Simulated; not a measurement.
# Zr2Ba2O6, r2SCAN: a self-consistent calculation at fixed positions

Program: an electronic-structure code (development build), plane waves with its own PAW datasets. The cell is disordered. It was generated, and needn't be a real material.

## Input

Lengths are in Å, energies in eV and positions fractional. Keys for the starting density, mixing and convergence are left out.

```yaml
crystal:
  lattice:
    - [4.188652, 1.179563, 1.354164]
    - [-0.683477, 6.681726, 0.491222]
    - [-0.072179, -0.885287, 5.118675]
  atoms:
    - { symbol: Zr, position: [0.485017, 0.369168, 0.080229] }
    - { symbol: Zr, position: [0.031929, 0.108713, 0.178557] }
    - { symbol: Ba, position: [0.081504, 0.412015, 0.667487] }
    - { symbol: Ba, position: [0.472792, 0.796424, 0.687199] }
    - { symbol: O, position: [0.633752, 0.117499, 0.545677] }
    - { symbol: O, position: [0.052337, 0.668445, 0.067785] }
    - { symbol: O, position: [0.758839, 0.070261, 0.811938] }
    - { symbol: O, position: [0.652048, 0.357561, 0.460628] }
    - { symbol: O, position: [0.75818, 0.584818, 0.239159] }
    - { symbol: O, position: [0.357336, 0.8142, 0.235733] }
kpoints:
  mp_grid: { grid: [4, 3, 4], shift: [0.0, 0.5, 0.0] }
magnetization:
  spin_polarized: false
scf:
  occupations: { method: fermi_dirac }
  lower_state_search: "off"
hamiltonian:
  pseudopotentials: { kind: paw }
  xc: r2scan
basis:
  ecutwfc: 500
```

## Result

- Free energy: -23721.9085 eV per cell, -2372.1908 eV per atom (its zero depends on the PAW datasets)
- Energy extrapolated to zero smearing: -23721.8006 eV per cell
- Valence electrons: 80
- k-points at the start of the run: 26
- Spin: not polarised

Electrons near each atom are the smooth valence density's integral over a sphere (radii in Å: Zr 1.40, Ba 1.40, O 0.95). The spheres may overlap, only waves up to 11 Å⁻¹ are summed, and the values aren't ionic charges.

| Atom | Electrons |
|---|---|
| Zr 1 | 10.14 |
| Zr 2 | 10.01 |
| Ba 3 | 7.62 |
| Ba 4 | 7.49 |
| O 5 | 5.60 |
| O 6 | 5.53 |
| O 7 | 5.60 |
| O 8 | 5.68 |
| O 9 | 5.54 |
| O 10 | 5.54 |

Long-wave Fourier components of the smooth valence density, as its integral over the cell times exp(-iG·r), in electrons:

| h k l | d, Å | Re | Im |
|---|---|---|---|
| 0 1 0 | 6.547 | -3.02 | -7.90 |
| 0 0 1 | 4.994 | 3.50 | -8.90 |
| 1 0 0 | 4.325 | -5.13 | 6.47 |
| 0 1 -1 | 4.284 | -3.03 | -0.90 |
| 1 1 0 | 4.029 | 9.73 | 0.08 |
| 1 0 1 | 3.792 | 3.38 | -9.44 |
| 0 1 1 | 3.718 | 0.47 | 7.53 |
| 1 1 1 | 3.398 | -6.51 | -3.05 |
| 1 -1 0 | 3.298 | -6.72 | 0.30 |
| 0 2 0 | 3.273 | -1.98 | -1.99 |
| 1 -1 1 | 3.177 | -5.05 | -12.0 |
| 0 2 -1 | 2.942 | 2.75 | -7.06 |
| 1 2 0 | 2.931 | 15.1 | -8.36 |
| 1 1 -1 | 2.926 | 11.5 | 10.8 |

This state isn't known to be the ground state.
